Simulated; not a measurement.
# Eu4Pd4Ge4, PBE: a self-consistent calculation at fixed positions

Program: an electronic-structure code (development build), plane waves with its own PAW datasets. The cell is disordered. It was generated, and needn't be a real material.

## Input

Lengths are in Å, energies in eV and positions fractional. Keys for the starting density, mixing and convergence are left out.

```yaml
crystal:
  lattice:
    - [6.797648, 1.629782, -1.58108]
    - [-1.368241, 7.394968, 1.653268]
    - [-0.347959, -0.425858, 5.589755]
  atoms:
    - { symbol: Eu, position: [0.624679, 0.567357, 0.864691] }
    - { symbol: Eu, position: [0.161056, 0.47091, 0.5285] }
    - { symbol: Eu, position: [0.453125, 0.817671, 0.218327] }
    - { symbol: Eu, position: [0.901295, 0.90762, 0.133525] }
    - { symbol: Pd, position: [0.329098, 0.247664, 0.231691] }
    - { symbol: Pd, position: [0.272698, 0.834777, 0.644758] }
    - { symbol: Pd, position: [0.586788, 0.049381, 0.634454] }
    - { symbol: Pd, position: [0.949962, 0.290965, 0.905537] }
    - { symbol: Ge, position: [0.924389, 0.144321, 0.509087] }
    - { symbol: Ge, position: [0.255477, 0.116668, 0.823562] }
    - { symbol: Ge, position: [0.734365, 0.508664, 0.419084] }
    - { symbol: Ge, position: [0.09041, 0.648674, 0.928064] }
kpoints:
  mp_grid: { grid: [3, 3, 4], shift: [0.0, 0.5, 0.0] }
magnetization:
  spin_polarized: false
scf:
  occupations: { method: fermi_dirac }
  lower_state_search: "off"
hamiltonian:
  pseudopotentials: { kind: paw }
  xc: pbe
basis:
  ecutwfc: 420
```

## Result

- Free energy: -80114.8222 eV per cell, -6676.2352 eV per atom (its zero depends on the PAW datasets)
- Energy extrapolated to zero smearing: -80113.1472 eV per cell
- Valence electrons: 196
- k-points at the start of the run: 19
- Spin: not polarised

Electrons near each atom are the smooth valence density's integral over a sphere (radii in Å: Eu 1.40, Pd 1.40, Ge 1.40). The spheres may overlap, only waves up to 11 Å⁻¹ are summed, and the values aren't ionic charges.

| Atom | Electrons |
|---|---|
| Eu 1 | 14.77 |
| Eu 2 | 14.80 |
| Eu 3 | 14.80 |
| Eu 4 | 14.75 |
| Pd 5 | 17.12 |
| Pd 6 | 17.33 |
| Pd 7 | 17.11 |
| Pd 8 | 17.21 |
| Ge 9 | 12.84 |
| Ge 10 | 13.01 |
| Ge 11 | 12.83 |
| Ge 12 | 12.83 |

Long-wave Fourier components of the smooth valence density, as its integral over the cell times exp(-iG·r), in electrons:

| h k l | d, Å | Re | Im |
|---|---|---|---|
| 0 1 0 | 7.601 | 7.51 | -5.74 |
| 1 0 0 | 6.838 | 7.18 | -16.0 |
| 0 0 1 | 5.297 | -4.24 | 17.2 |
| 1 1 0 | 5.215 | -9.87 | -23.6 |
| 1 0 -1 | 4.969 | 6.09 | -6.71 |
| 1 -1 0 | 4.961 | -11.3 | 7.75 |
| 0 1 1 | 4.713 | -0.10 | 8.85 |
| 1 -1 -1 | 4.394 | 19.4 | 19.6 |
| 0 1 -1 | 4.053 | -6.57 | 6.19 |
| 1 1 -1 | 3.959 | -16.5 | -9.97 |
| 0 2 0 | 3.801 | 0.42 | -8.10 |
| 1 0 1 | 3.687 | 16.5 | 6.62 |
| 1 1 1 | 3.514 | 9.86 | 4.97 |
| 2 0 0 | 3.419 | -5.45 | 3.96 |

This state isn't known to be the ground state.
